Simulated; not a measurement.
# Pd2Sc4O8, PBE +U: a self-consistent calculation at fixed positions

Program: an electronic-structure code (development build), plane waves with its own PAW datasets. The cell is a known structure type with other elements put in, at an estimated volume. It was generated, and needn't be a real material.

## Input

Lengths are in Å, energies in eV and positions fractional. Keys for the starting density, mixing and convergence are left out.

```yaml
crystal:
  lattice:
    - [-5.078898, 0.0, 0.0]
    - [0.0, -5.285012, 0.0]
    - [2.539449, 0.0, 5.717451]
  atoms:
    - { symbol: Pd, position: [0.0, 0.0, 0.0], spin: 1.0 }
    - { symbol: Pd, position: [0.5, 0.5, 0.0], spin: 1.0 }
    - { symbol: Sc, position: [0.363, 0.0173, 0.726] }
    - { symbol: Sc, position: [0.863, 0.4827, 0.726] }
    - { symbol: Sc, position: [0.637, 0.9827, 0.274] }
    - { symbol: Sc, position: [0.137, 0.5173, 0.274] }
    - { symbol: O, position: [0.7323, 0.75, 0.9646] }
    - { symbol: O, position: [0.7677, 0.25, 0.0354] }
    - { symbol: O, position: [0.2677, 0.25, 0.0354] }
    - { symbol: O, position: [0.2323, 0.75, 0.9646] }
    - { symbol: O, position: [0.1806, 0.9348, 0.3612] }
    - { symbol: O, position: [0.6806, 0.5652, 0.3612] }
    - { symbol: O, position: [0.8194, 0.0652, 0.6388] }
    - { symbol: O, position: [0.3194, 0.4348, 0.6388] }
kpoints:
  mp_grid: { grid: [4, 4, 3], shift: [0.5, 0.5, 0.0] }
magnetization:
  spin_polarized: true
scf:
  occupations: { method: fermi_dirac }
hamiltonian:
  pseudopotentials: { kind: paw }
  xc: pbe
  hubbard:
    sites: [{ species: Pd, l: d, u_eff: 2.98 }]
    projectors: all-electron-ortho-atomic
basis:
  ecutwfc: 420
```

## Result

- Free energy: -27029.5752 eV per cell, -1930.6839 eV per atom (its zero depends on the PAW datasets)
- Energy extrapolated to zero smearing: -27029.5065 eV per cell
- Valence electrons: 128
- k-points at the start of the run: 12
- Spin: collinear, with every site's spin moment under 0.01 μB

Electrons near each atom are the smooth valence density's integral over a sphere (radii in Å: Pd 1.40, Sc 1.40, O 0.95). The spheres may overlap, only waves up to 11 Å⁻¹ are summed, and the values aren't ionic charges.

| Atom | Electrons |
|---|---|
| Pd 1 | 19.09 |
| Pd 2 | 19.09 |
| Sc 3 | 9.54 |
| Sc 4 | 9.54 |
| Sc 5 | 9.54 |
| Sc 6 | 9.54 |
| O 7 | 5.91 |
| O 8 | 5.91 |
| O 9 | 5.91 |
| O 10 | 5.91 |
| O 11 | 5.65 |
| O 12 | 5.65 |
| O 13 | 5.65 |
| O 14 | 5.65 |

Long-wave Fourier components of the smooth valence density, as its integral over the cell times exp(-iG·r), in electrons:

| h k l | d, Å | Re | Im |
|---|---|---|---|
| 0 0 1 | 5.718 | 33.2 | 0.00 |
| 0 1 1 | 3.881 | 5.05 | 0.00 |
| 0 1 -1 | 3.881 | -5.05 | 0.00 |
| 1 1 0 | 3.487 | 15.1 | 0.00 |
| 1 1 -1 | 3.487 | 15.1 | 0.00 |
| 1 -1 0 | 3.487 | 15.1 | 0.00 |
| 1 -1 -1 | 3.487 | 15.1 | 0.00 |
| 0 0 2 | 2.859 | 12.1 | 0.00 |
| 0 2 0 | 2.643 | 37.6 | 0.00 |
| 1 1 1 | 2.641 | 25.1 | 0.00 |
| 1 1 -2 | 2.641 | 25.1 | 0.00 |
| 1 -1 1 | 2.641 | 25.1 | 0.00 |
| 1 -1 -2 | 2.641 | 25.1 | 0.00 |
| 2 0 -1 | 2.539 | 41.9 | 0.00 |

This state isn't known to be the ground state.
